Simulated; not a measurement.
# Ti4O6, a composed functional: a self-consistent calculation at fixed positions

Program: an electronic-structure code (development build), plane waves with its own PAW datasets. The cell is strained, with displaced atoms. It was generated, and needn't be a real material.

## Input

Lengths are in Å, energies in eV and positions fractional. Keys for the starting density, mixing and convergence are left out.

```yaml
crystal:
  lattice:
    - [5.48661273, 0.00300971, 0.00218766]
    - [3.0043848, 4.59518326, -0.00038962]
    - [3.00446929, 1.62461991, 4.28796843]
  atoms:
    - { symbol: Ti, position: [0.10239096, 0.08394462, 0.11369793] }
    - { symbol: Ti, position: [0.39240949, 0.39497892, 0.40619488] }
    - { symbol: Ti, position: [0.90420669, 0.90199236, 0.89352363] }
    - { symbol: Ti, position: [0.58504579, 0.60349829, 0.59582683] }
    - { symbol: O, position: [0.70895896, 0.8061239, 0.23860495] }
    - { symbol: O, position: [0.26021478, 0.68426436, 0.7961919] }
    - { symbol: O, position: [0.80408765, 0.24388408, 0.69595127] }
    - { symbol: O, position: [0.30808209, 0.2058608, 0.74074462] }
    - { symbol: O, position: [0.74548881, 0.30218482, 0.19472983] }
    - { symbol: O, position: [0.20803313, 0.74633395, 0.30403426] }
kpoints:
  mp_grid: { grid: [3, 3, 3], shift: [0, 0, 0] }
magnetization:
  spin_polarized: false
scf:
  occupations: { method: fermi_dirac }
hamiltonian:
  pseudopotentials: { kind: paw }
  xc:
    exchange: pbe
    correlation: pbe
    exx: { coeff: 0.196, omega: 0.122 }
basis:
  ecutwfc: 420
```

## Result

The hybrid ran on the mesh above. Its free energy and density were then corrected to a 4×4×4 mesh, by adding the change that a PBE run showed between the two meshes.

- Free energy: -13387.2667 eV per cell, -1338.7267 eV per atom (its zero depends on the PAW datasets)
- Valence electrons: 84
- k-points at the start of the run: 14
- Spin: not polarised

Electrons near each atom are the smooth valence density's integral over a sphere (radii in Å: Ti 1.40, O 0.95). The spheres may overlap, only waves up to 11 Å⁻¹ are summed, and the values aren't ionic charges.

| Atom | Electrons |
|---|---|
| Ti 1 | 14.91 |
| Ti 2 | 15.69 |
| Ti 3 | 15.40 |
| Ti 4 | 15.37 |
| O 5 | 6.34 |
| O 6 | 6.49 |
| O 7 | 6.32 |
| O 8 | 6.37 |
| O 9 | 6.25 |
| O 10 | 6.47 |

Long-wave Fourier components of the smooth valence density, as its integral over the cell times exp(-iG·r), in electrons:

| h k l | d, Å | Re | Im |
|---|---|---|---|
| 1 1 1 | 4.586 | -1.10 | 0.35 |
| 0 1 0 | 4.296 | 0.38 | 0.28 |
| 1 0 0 | 4.292 | -0.76 | -1.24 |
| 0 0 1 | 4.287 | -1.19 | -0.14 |
| 1 0 1 | 3.777 | 19.7 | 0.83 |
| 1 1 0 | 3.776 | 20.9 | 1.60 |
| 0 1 1 | 3.775 | 19.8 | -0.01 |
| 1 2 1 | 2.739 | -28.8 | -1.28 |
| 2 1 1 | 2.737 | -29.0 | 0.11 |
| 1 1 2 | 2.734 | -29.2 | -0.67 |
| 1 -1 0 | 2.610 | 17.6 | 0.90 |
| 0 1 -1 | 2.608 | 17.0 | 1.67 |
| 1 0 -1 | 2.606 | 17.1 | 2.08 |
| 2 2 1 | 2.351 | -0.67 | 1.19 |

This state isn't known to be the ground state.
